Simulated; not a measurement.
# As2Cs2H4O8, LDA: a self-consistent calculation at fixed positions

Program: an electronic-structure code (development build), plane waves with its own PAW datasets. The cell is a known structure type with other elements put in, at an estimated volume, with no exact symmetry. It was generated, and needn't be a real material.

## Input

Lengths are in Å, energies in eV and positions fractional. Keys for the starting density, mixing and convergence are left out.

```yaml
crystal:
  lattice:
    - [0.02928844, 5.58831469, 3.8793033]
    - [-0.03096033, -5.64490935, 3.95914676]
    - [5.69260174, 0.05954221, -3.92044862]
  atoms:
    - { symbol: As, position: [0.016936, 0.016062, 0.024136] }
    - { symbol: As, position: [0.737572, 0.251274, 0.497831] }
    - { symbol: Cs, position: [0.489518, 0.494824, 0.016948] }
    - { symbol: Cs, position: [0.236837, 0.737026, 0.476227] }
    - { symbol: H, position: [0.002943, 0.649292, 0.917188] }
    - { symbol: H, position: [0.724131, 0.10129, 0.101371] }
    - { symbol: H, position: [0.850526, 0.975912, 0.591419] }
    - { symbol: H, position: [0.394723, 0.264792, 0.428464] }
    - { symbol: O, position: [0.221864, 0.264329, 0.227816] }
    - { symbol: O, position: [0.042555, 0.971251, 0.767637] }
    - { symbol: O, position: [0.734475, 0.292287, 0.271129] }
    - { symbol: O, position: [0.039877, 0.460591, 0.74348] }
    - { symbol: O, position: [0.034608, 0.777997, 0.051427] }
    - { symbol: O, position: [0.738274, 0.952472, 0.936532] }
    - { symbol: O, position: [0.708113, 0.977556, 0.42782] }
    - { symbol: O, position: [0.529729, 0.261099, 0.567095] }
kpoints:
  mp_grid: { grid: [3, 3, 3], shift: [0.5, 0.0, 0.5] }
magnetization:
  spin_polarized: false
scf:
  occupations: { method: fermi_dirac }
  lower_state_search: "off"
hamiltonian:
  pseudopotentials: { kind: paw }
  xc: lda
basis:
  ecutwfc: 420
```

## Result

- Free energy: -25061.5622 eV per cell, -1566.3476 eV per atom (its zero depends on the PAW datasets)
- Energy extrapolated to zero smearing: -25061.5622 eV per cell
- Valence electrons: 100
- k-points at the start of the run: 14
- Spin: not polarised

Electrons near each atom are the smooth valence density's integral over a sphere (radii in Å: As 1.40, Cs 1.40, H 0.66, O 0.95). The spheres may overlap, only waves up to 11 Å⁻¹ are summed, and the values aren't ionic charges.

| Atom | Electrons |
|---|---|
| As 1 | 17.25 |
| As 2 | 16.62 |
| Cs 3 | 6.68 |
| Cs 4 | 6.68 |
| H 5 | 1.13 |
| H 6 | 0.59 |
| H 7 | 0.60 |
| H 8 | 0.76 |
| O 9 | 5.93 |
| O 10 | 5.66 |
| O 11 | 5.75 |
| O 12 | 5.60 |
| O 13 | 5.93 |
| O 14 | 5.81 |
| O 15 | 5.77 |
| O 16 | 5.88 |

Long-wave Fourier components of the smooth valence density, as its integral over the cell times exp(-iG·r), in electrons:

| h k l | d, Å | Re | Im |
|---|---|---|---|
| 0 0 1 | 5.691 | 0.65 | -3.27 |
| 0 1 -1 | 5.641 | 15.8 | 17.2 |
| 1 -1 0 | 5.616 | 0.04 | -1.40 |
| 0 1 0 | 5.610 | 16.2 | -17.4 |
| 1 0 0 | 5.583 | 16.0 | 13.5 |
| 1 0 -1 | 5.555 | 17.9 | -17.9 |
| 1 -1 1 | 4.019 | 34.7 | 0.13 |
| 1 -1 -1 | 3.976 | 34.3 | 1.52 |
| 1 1 -1 | 3.919 | 1.22 | -0.30 |
| 0 1 -2 | 3.283 | 18.1 | -1.21 |
| 1 0 1 | 3.270 | 18.8 | -5.23 |
| 1 -2 1 | 3.264 | 4.49 | 17.2 |
| 0 1 1 | 3.264 | 2.32 | 15.5 |
| 1 0 -2 | 3.253 | 3.85 | 16.5 |

This state isn't known to be the ground state.
